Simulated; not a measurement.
# Ru4Sb4, r2SCAN: a self-consistent calculation at fixed positions

Program: an electronic-structure code (development build), plane waves with its own PAW datasets. The cell is a crystal's, with a point defect. It was generated, and needn't be a real material.

## Input

Lengths are in Å, energies in eV and positions fractional. Keys for the starting density, mixing and convergence are left out.

```yaml
crystal:
  lattice:
    - [5.986402, 0.013849, 0.011528]
    - [0.008602, 3.729254, -0.000939]
    - [0.012725, -0.001669, 6.56702]
  atoms:
    - { symbol: Ru, position: [0.003085, 0.237634, 0.198413] }
    - { symbol: Sb, position: [0.492856, 0.765723, 0.709704] }
    - { symbol: Ru, position: [0.505319, 0.237956, 0.302008] }
    - { symbol: Ru, position: [0.997438, 0.738597, 0.788529] }
    - { symbol: Sb, position: [0.196487, 0.246609, 0.588729] }
    - { symbol: Sb, position: [0.29369, 0.737757, 0.073227] }
    - { symbol: Sb, position: [0.701099, 0.242442, 0.919946] }
    - { symbol: Ru, position: [0.809205, 0.754151, 0.418948] }
kpoints:
  mp_grid: { grid: [3, 5, 3], shift: [0.0, 0.0, 0.5] }
magnetization:
  spin_polarized: false
scf:
  occupations: { method: methfessel_paxton, width: 0.142 }
  lower_state_search: "off"
hamiltonian:
  pseudopotentials: { kind: paw }
  xc: r2scan
basis:
  ecutwfc: 500
```

## Result

- Free energy: -49554.0430 eV per cell, -6194.2554 eV per atom (its zero depends on the PAW datasets)
- Energy extrapolated to zero smearing: -49554.0441 eV per cell
- Valence electrons: 124
- k-points at the start of the run: 23
- Spin: not polarised

Electrons near each atom are the smooth valence density's integral over a sphere (radii in Å: Ru 1.40, Sb 1.40). The spheres may overlap, only waves up to 11 Å⁻¹ are summed, and the values aren't ionic charges.

| Atom | Electrons |
|---|---|
| Ru 1 | 15.22 |
| Sb 2 | 13.57 |
| Ru 3 | 15.18 |
| Ru 4 | 15.44 |
| Sb 5 | 13.48 |
| Sb 6 | 13.41 |
| Sb 7 | 13.48 |
| Ru 8 | 15.07 |

Long-wave Fourier components of the smooth valence density, as its integral over the cell times exp(-iG·r), in electrons:

| h k l | d, Å | Re | Im |
|---|---|---|---|
| 0 0 1 | 6.567 | -0.25 | -0.07 |
| 1 0 0 | 5.986 | 3.21 | 0.66 |
| 1 0 1 | 4.433 | 2.67 | -0.70 |
| 1 0 -1 | 4.415 | -0.77 | -2.14 |
| 0 1 0 | 3.729 | 2.16 | -0.04 |
| 0 0 2 | 3.284 | -13.8 | 1.11 |
| 0 1 -1 | 3.244 | 18.9 | 0.12 |
| 0 1 1 | 3.242 | -21.0 | -1.52 |
| 1 1 0 | 3.172 | -1.49 | 3.00 |
| 1 -1 0 | 3.159 | -1.31 | -0.75 |
| 2 0 0 | 2.993 | 9.09 | 0.54 |
| 1 0 2 | 2.884 | -29.2 | -2.30 |
| 1 0 -2 | 2.874 | 27.9 | 3.25 |
| 1 1 1 | 2.858 | 29.3 | -2.34 |

This state isn't known to be the ground state.
